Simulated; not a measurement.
# F12Tb4, a composed functional: a self-consistent calculation at fixed positions

Program: an electronic-structure code (development build), plane waves with its own PAW datasets. The cell matches entry 1530594 of the Crystallography Open Database, at 0.965 times its volume per atom.

## Input

Lengths are in Å, energies in eV and positions fractional. Keys for the starting density, mixing and convergence are left out.

```yaml
crystal:
  lattice:
    - [6.4365813, 0.0, 0.0]
    - [0.0, 6.8674656, 0.0]
    - [0.0, 0.0, 4.3325614]
  atoms:
    - { symbol: F, position: [0.522, 0.25, 0.584] }
    - { symbol: F, position: [0.978, 0.75, 0.084] }
    - { symbol: F, position: [0.022, 0.25, 0.916] }
    - { symbol: F, position: [0.478, 0.75, 0.416] }
    - { symbol: Tb, position: [0.368, 0.25, 0.061] }
    - { symbol: Tb, position: [0.132, 0.75, 0.561] }
    - { symbol: Tb, position: [0.868, 0.25, 0.439] }
    - { symbol: Tb, position: [0.632, 0.75, 0.939] }
    - { symbol: F, position: [0.165, 0.066, 0.384] }
    - { symbol: F, position: [0.335, 0.934, 0.884] }
    - { symbol: F, position: [0.665, 0.434, 0.116] }
    - { symbol: F, position: [0.835, 0.566, 0.616] }
    - { symbol: F, position: [0.835, 0.934, 0.616] }
    - { symbol: F, position: [0.665, 0.066, 0.116] }
    - { symbol: F, position: [0.335, 0.566, 0.884] }
    - { symbol: F, position: [0.165, 0.434, 0.384] }
kpoints:
  mp_grid: { grid: [3, 3, 4], shift: [0.5, 0.5, 0.5] }
magnetization:
  spin_polarized: false
scf:
  occupations: { method: fermi_dirac }
  lower_state_search: "off"
hamiltonian:
  pseudopotentials: { kind: paw }
  xc: { exchange: { b88: 0.4, pbe: 0.6 }, correlation: pbe }
basis:
  ecutwfc: 420
```

## Result

- Free energy: -49536.5841 eV per cell, -3096.0365 eV per atom (its zero depends on the PAW datasets)
- Energy extrapolated to zero smearing: -49534.9843 eV per cell
- Valence electrons: 160
- k-points at the start of the run: 8
- Spin: not polarised

Electrons near each atom are the smooth valence density's integral over a sphere (radii in Å: F 0.96, Tb 1.40). The spheres may overlap, only waves up to 11 Å⁻¹ are summed, and the values aren't ionic charges.

| Atom | Electrons |
|---|---|
| F 1 | 6.74 |
| F 2 | 6.74 |
| F 3 | 6.74 |
| F 4 | 6.74 |
| Tb 5 | 16.80 |
| Tb 6 | 16.80 |
| Tb 7 | 16.80 |
| Tb 8 | 16.80 |
| F 9 | 6.76 |
| F 10 | 6.76 |
| F 11 | 6.76 |
| F 12 | 6.76 |
| F 13 | 6.76 |
| F 14 | 6.76 |
| F 15 | 6.76 |
| F 16 | 6.76 |

Long-wave Fourier components of the smooth valence density, as its integral over the cell times exp(-iG·r), in electrons:

| h k l | d, Å | Re | Im |
|---|---|---|---|
| 0 1 1 | 3.664 | -20.5 | 0.00 |
| 0 1 -1 | 3.664 | 20.5 | 0.00 |
| 1 0 1 | 3.594 | -30.2 | 0.00 |
| 1 0 -1 | 3.594 | -30.2 | 0.00 |
| 0 2 0 | 3.434 | -42.4 | 0.00 |
| 2 0 0 | 3.218 | -4.19 | 0.00 |
| 1 1 1 | 3.184 | -23.9 | 0.00 |
| 1 1 -1 | 3.184 | -23.9 | 0.00 |
| 1 -1 1 | 3.184 | 23.9 | 0.00 |
| 1 -1 -1 | 3.184 | 23.9 | 0.00 |
| 2 1 0 | 2.914 | 23.7 | 0.00 |
| 2 -1 0 | 2.914 | -23.7 | 0.00 |
| 2 0 1 | 2.583 | -5.57 | 0.00 |
| 2 0 -1 | 2.583 | 5.57 | 0.00 |

This state isn't known to be the ground state.
